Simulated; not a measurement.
# Si2YbNi2, PBE +U: a self-consistent calculation at fixed positions

Program: an electronic-structure code (development build), plane waves with its own PAW datasets. The cell is a known structure type with other elements put in, at an estimated volume. It was generated, and needn't be a real material.

## Input

Lengths are in Å, energies in eV and positions fractional. Keys for the starting density, mixing and convergence are left out.

```yaml
crystal:
  lattice:
    - [0.0, 3.90266233, 0.0]
    - [3.90266233, 0.0, 0.0]
    - [1.95133116, 1.95133116, -4.72258559]
  atoms:
    - { symbol: Si, position: [0.384, 0.384, 0.232] }
    - { symbol: Si, position: [0.616, 0.616, 0.768] }
    - { symbol: Yb, position: [0.0, 0.0, 0.0], spin: 1.0 }
    - { symbol: Ni, position: [0.75, 0.25, 0.5], spin: 2.0 }
    - { symbol: Ni, position: [0.25, 0.75, 0.5], spin: 2.0 }
kpoints:
  mp_grid: { grid: [5, 5, 4], shift: [0.5, 0.5, 0.0] }
magnetization:
  spin_polarized: true
scf:
  occupations: { method: gaussian, width: 0.1136 }
hamiltonian:
  pseudopotentials: { kind: paw }
  xc: pbe
  hubbard:
    projectors: all-electron-ortho-atomic
    sites:
      - { species: Ni, l: d, u_eff: 3.64 }
      - { species: Yb, l: f, u_eff: 4.54 }
basis:
  ecutwfc: 420
```

## Result

- Free energy: -26745.3568 eV per cell, -5349.0714 eV per atom (its zero depends on the PAW datasets)
- Energy extrapolated to zero smearing: -26745.3466 eV per cell
- Valence electrons: 68
- k-points at the start of the run: 33
- Spin: collinear, with every site's spin moment under 0.01 μB

Electrons near each atom are the smooth valence density's integral over a sphere (radii in Å: Si 1.40, Yb 1.40, Ni 1.38). The spheres may overlap, only waves up to 11 Å⁻¹ are summed, and the values aren't ionic charges.

| Atom | Electrons |
|---|---|
| Si 1 | 3.83 |
| Si 2 | 3.83 |
| Yb 3 | 22.24 |
| Ni 4 | 18.06 |
| Ni 5 | 18.06 |

Long-wave Fourier components of the smooth valence density, as its integral over the cell times exp(-iG·r), in electrons:

| h k l | d, Å | Re | Im |
|---|---|---|---|
| 0 0 1 | 4.723 | -11.2 | 0.00 |
| 0 1 0 | 3.607 | 15.7 | 0.00 |
| 0 1 1 | 3.607 | 15.7 | 0.00 |
| 1 0 0 | 3.607 | 15.7 | 0.00 |
| 1 0 1 | 3.607 | 15.7 | 0.00 |
| 1 1 1 | 2.760 | -8.92 | 0.00 |
| 1 -1 0 | 2.760 | -8.91 | 0.00 |
| 0 1 -1 | 2.450 | 14.9 | 0.00 |
| 1 0 -1 | 2.450 | 14.9 | 0.00 |
| 0 1 2 | 2.450 | 14.9 | 0.00 |
| 1 0 2 | 2.450 | 14.9 | 0.00 |
| 1 1 0 | 2.383 | 38.1 | 0.00 |
| 1 1 2 | 2.383 | 38.1 | 0.00 |
| 1 -1 1 | 2.383 | 38.1 | 0.00 |

This state isn't known to be the ground state.
